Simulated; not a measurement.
# Ir2, r2SCAN: a self-consistent calculation at fixed positions

Program: an electronic-structure code (development build), plane waves with its own PAW datasets. The cell is a known structure type with other elements put in, at an estimated volume. It was generated, and needn't be a real material.

## Input

Lengths are in Å, energies in eV and positions fractional. Keys for the starting density, mixing and convergence are left out.

```yaml
crystal:
  lattice:
    - [1.365573, 2.365239, 0.0]
    - [-1.365573, 2.365239, 0.0]
    - [0.0, 0.0, 4.312598]
  atoms:
    - { symbol: Ir, position: [0.33333, 0.33334, 0.25] }
    - { symbol: Ir, position: [0.66666, 0.66667, 0.75] }
kpoints:
  mp_grid: { grid: [7, 7, 4], shift: [0.0, 0.0, 0.5] }
magnetization:
  spin_polarized: false
scf:
  occupations: { method: fermi_dirac, width: 0.0152 }
  lower_state_search: "off"
hamiltonian:
  pseudopotentials: { kind: paw }
  xc: r2scan
basis:
  ecutwfc: 500
```

## Result

- Free energy: -23897.2133 eV per cell, -11948.6066 eV per atom (its zero depends on the PAW datasets)
- Energy extrapolated to zero smearing: -23897.2112 eV per cell
- Valence electrons: 34
- k-points at the start of the run: 16
- Spin: not polarised

Electrons near each atom are the smooth valence density's integral over a sphere (radii in Å: Ir 1.40). The spheres may overlap, only waves up to 11 Å⁻¹ are summed, and the values aren't ionic charges.

| Atom | Electrons |
|---|---|
| Ir 1 | 16.29 |
| Ir 2 | 16.29 |

Long-wave Fourier components of the smooth valence density, as its integral over the cell times exp(-iG·r), in electrons:

| h k l | d, Å | Re | Im |
|---|---|---|---|
| 0 1 0 | 2.365 | -7.46 | 0.00 |
| 1 0 0 | 2.365 | -7.46 | 0.00 |
| 1 1 0 | 2.365 | -7.46 | 0.00 |
| 0 0 2 | 2.156 | -12.9 | 0.00 |
| 0 1 1 | 2.074 | -10.5 | 0.00 |
| 0 1 -1 | 2.074 | 10.5 | 0.00 |
| 1 0 1 | 2.074 | -10.5 | 0.00 |
| 1 0 -1 | 2.074 | 10.5 | 0.00 |
| 1 1 1 | 2.074 | 10.5 | 0.00 |
| 1 1 -1 | 2.074 | -10.5 | 0.00 |
| 0 1 2 | 1.593 | 3.41 | 0.00 |
| 0 1 -2 | 1.593 | 3.41 | 0.00 |
| 1 0 2 | 1.593 | 3.41 | 0.00 |
| 1 0 -2 | 1.593 | 3.41 | 0.00 |

This state isn't known to be the ground state.
